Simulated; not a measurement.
# Cs3Hg2O4, PBEsol: a self-consistent calculation at fixed positions

Program: an electronic-structure code (development build), plane waves with its own PAW datasets. The cell is a crystal's, with a point defect. It was generated, and needn't be a real material.

## Input

Lengths are in Å, energies in eV and positions fractional. Keys for the starting density, mixing and convergence are left out.

```yaml
crystal:
  lattice:
    - [-0.003792, 8.557998, 0.100398]
    - [4.234176, -0.001896, -0.061252]
    - [2.22436, 2.04986, -7.450512]
  atoms:
    - { symbol: Cs, position: [0.162988, 0.33841, 0.331403] }
    - { symbol: Cs, position: [0.333739, 0.679672, 0.692768] }
    - { symbol: Cs, position: [0.837222, 0.65463, 0.665518] }
    - { symbol: Hg, position: [0.998149, 0.022293, 0.025239] }
    - { symbol: Hg, position: [0.516066, 0.002392, 0.006774] }
    - { symbol: O, position: [0.105421, 0.085081, 0.752041] }
    - { symbol: O, position: [0.591485, 0.070024, 0.714915] }
    - { symbol: O, position: [0.401164, 0.881327, 0.268384] }
    - { symbol: O, position: [0.916993, 0.85157, 0.30035] }
kpoints:
  mp_grid: { grid: [2, 5, 3], shift: [0.5, 0.0, 0.5] }
magnetization:
  spin_polarized: false
scf:
  occupations: { method: gaussian, width: 0.0136 }
  lower_state_search: "off"
hamiltonian:
  pseudopotentials: { kind: paw }
  xc: pbesol
total_charge: 2
basis:
  ecutwfc: 420
```

## Result

- Free energy: -46339.6628 eV per cell, -5148.8514 eV per atom (its zero depends on the PAW datasets)
- Energy extrapolated to zero smearing: -46339.6621 eV per cell
- Valence electrons: 89
- k-points at the start of the run: 15
- Spin: not polarised

Electrons near each atom are the smooth valence density's integral over a sphere (radii in Å: Cs 1.40, Hg 1.40, O 0.95). The spheres may overlap, only waves up to 11 Å⁻¹ are summed, and the values aren't ionic charges.

| Atom | Electrons |
|---|---|
| Cs 1 | 6.63 |
| Cs 2 | 6.63 |
| Cs 3 | 6.64 |
| Hg 4 | 18.52 |
| Hg 5 | 18.50 |
| O 6 | 5.36 |
| O 7 | 5.29 |
| O 8 | 5.35 |
| O 9 | 5.33 |

Long-wave Fourier components of the smooth valence density, as its integral over the cell times exp(-iG·r), in electrons:

| h k l | d, Å | Re | Im |
|---|---|---|---|
| 1 0 0 | 8.275 | 4.13 | -5.29 |
| 0 0 1 | 7.441 | 22.5 | 3.24 |
| 1 0 1 | 6.405 | -6.78 | -2.80 |
| 1 0 -1 | 4.942 | 1.84 | 7.08 |
| 2 0 0 | 4.138 | 30.9 | 1.06 |
| 0 1 1 | 4.103 | 31.7 | -7.84 |
| 2 0 1 | 4.086 | 38.5 | -11.1 |
| 0 1 0 | 4.041 | 38.6 | 4.57 |
| 1 0 2 | 3.772 | 3.53 | 7.56 |
| 1 1 1 | 3.770 | 3.82 | 0.18 |
| 1 -1 0 | 3.747 | 0.80 | 5.49 |
| 0 0 2 | 3.720 | 1.98 | -6.39 |
| 1 -1 -1 | 3.588 | -3.24 | 5.80 |
| 1 1 0 | 3.525 | -5.15 | -1.06 |

This state isn't known to be the ground state.
